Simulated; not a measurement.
# Dy2Si2F7, r2SCAN: a self-consistent calculation at fixed positions

Program: an electronic-structure code (development build), plane waves with its own PAW datasets. The cell is a known structure type with other elements put in, at an estimated volume. It was generated, and needn't be a real material.

## Input

Lengths are in Å, energies in eV and positions fractional. Keys for the starting density, mixing and convergence are left out.

```yaml
crystal:
  lattice:
    - [3.557941, 4.648685, 0.0]
    - [3.557941, -4.648685, 0.0]
    - [1.029951, 0.0, -4.849702]
  symmetry: { detect: false, time_reversal: true }
  atoms:
    - { symbol: Dy, position: [0.30718, 0.69282, 0.0], spin: 5.0 }
    - { symbol: Dy, position: [0.69282, 0.30718, 0.0], spin: -5.0 }
    - { symbol: Si, position: [0.2196, 0.2196, 0.5879] }
    - { symbol: Si, position: [0.7804, 0.7804, 0.4121] }
    - { symbol: F, position: [0.0, 0.0, 0.5] }
    - { symbol: F, position: [0.3832, 0.3832, 0.2844] }
    - { symbol: F, position: [0.6168, 0.6168, 0.7156] }
    - { symbol: F, position: [0.3877, 0.0857, 0.78] }
    - { symbol: F, position: [0.9143, 0.6123, 0.22] }
    - { symbol: F, position: [0.6123, 0.9143, 0.22] }
    - { symbol: F, position: [0.0857, 0.3877, 0.78] }
kpoints:
  mp_grid: { grid: [3, 3, 4], shift: [0.0, 0.0, 0.5] }
magnetization:
  spin_polarized: true
scf:
  occupations: { method: fermi_dirac }
hamiltonian:
  pseudopotentials: { kind: paw }
  xc: r2scan
basis:
  ecutwfc: 500
```

## Result

- Free energy: -28182.1942 eV per cell, -2562.0177 eV per atom (its zero depends on the PAW datasets)
- Energy extrapolated to zero smearing: -28182.0906 eV per cell
- Valence electrons: 97
- k-points at the start of the run: 18
- Spin: collinear
- Total spin moment of the cell: about 0.0 μB

Electrons near each atom are the smooth valence density's integral over a sphere (radii in Å: Dy 1.40, Si 1.40, F 0.96). The spheres may overlap, only waves up to 11 Å⁻¹ are summed, and the values aren't ionic charges. The spin moments are the program's own, from other spheres that don't overlap.

| Atom | Electrons | Spin moment, μB |
|---|---|---|
| Dy 1 | 18.03 | 4.15 |
| Dy 2 | 18.03 | -4.15 |
| Si 3 | 5.92 | 0.00 |
| Si 4 | 5.92 | 0.00 |
| F 5 | 6.91 | 0.00 |
| F 6 | 6.86 | 0.00 |
| F 7 | 6.86 | 0.00 |
| F 8 | 6.84 | 0.00 |
| F 9 | 6.84 | 0.00 |
| F 10 | 6.84 | 0.00 |
| F 11 | 6.84 | 0.00 |

Long-wave Fourier components of the smooth valence density, as its integral over the cell times exp(-iG·r), in electrons:

| h k l | d, Å | Re | Im |
|---|---|---|---|
| 0 1 0 | 5.572 | -12.9 | 0.00 |
| 1 0 0 | 5.572 | -12.9 | 0.00 |
| 0 0 1 | 4.850 | 24.3 | 0.01 |
| 1 -1 0 | 4.649 | -9.11 | 0.00 |
| 0 1 1 | 4.003 | -7.18 | -0.01 |
| 1 0 1 | 4.003 | -7.18 | -0.01 |
| 1 1 0 | 3.480 | 9.72 | -0.01 |
| 0 1 -1 | 3.390 | -20.6 | 0.00 |
| 1 0 -1 | 3.390 | -20.6 | 0.00 |
| 1 -1 1 | 3.356 | -32.1 | -0.01 |
| 1 -1 -1 | 3.356 | -32.1 | 0.01 |
| 1 1 1 | 3.155 | 33.0 | 0.00 |
| 1 -2 0 | 2.831 | 17.7 | 0.00 |
| 2 -1 0 | 2.831 | 17.7 | 0.00 |

This state isn't known to be the ground state. An open f shell has many self-consistent states, and a run often ends in a higher one.
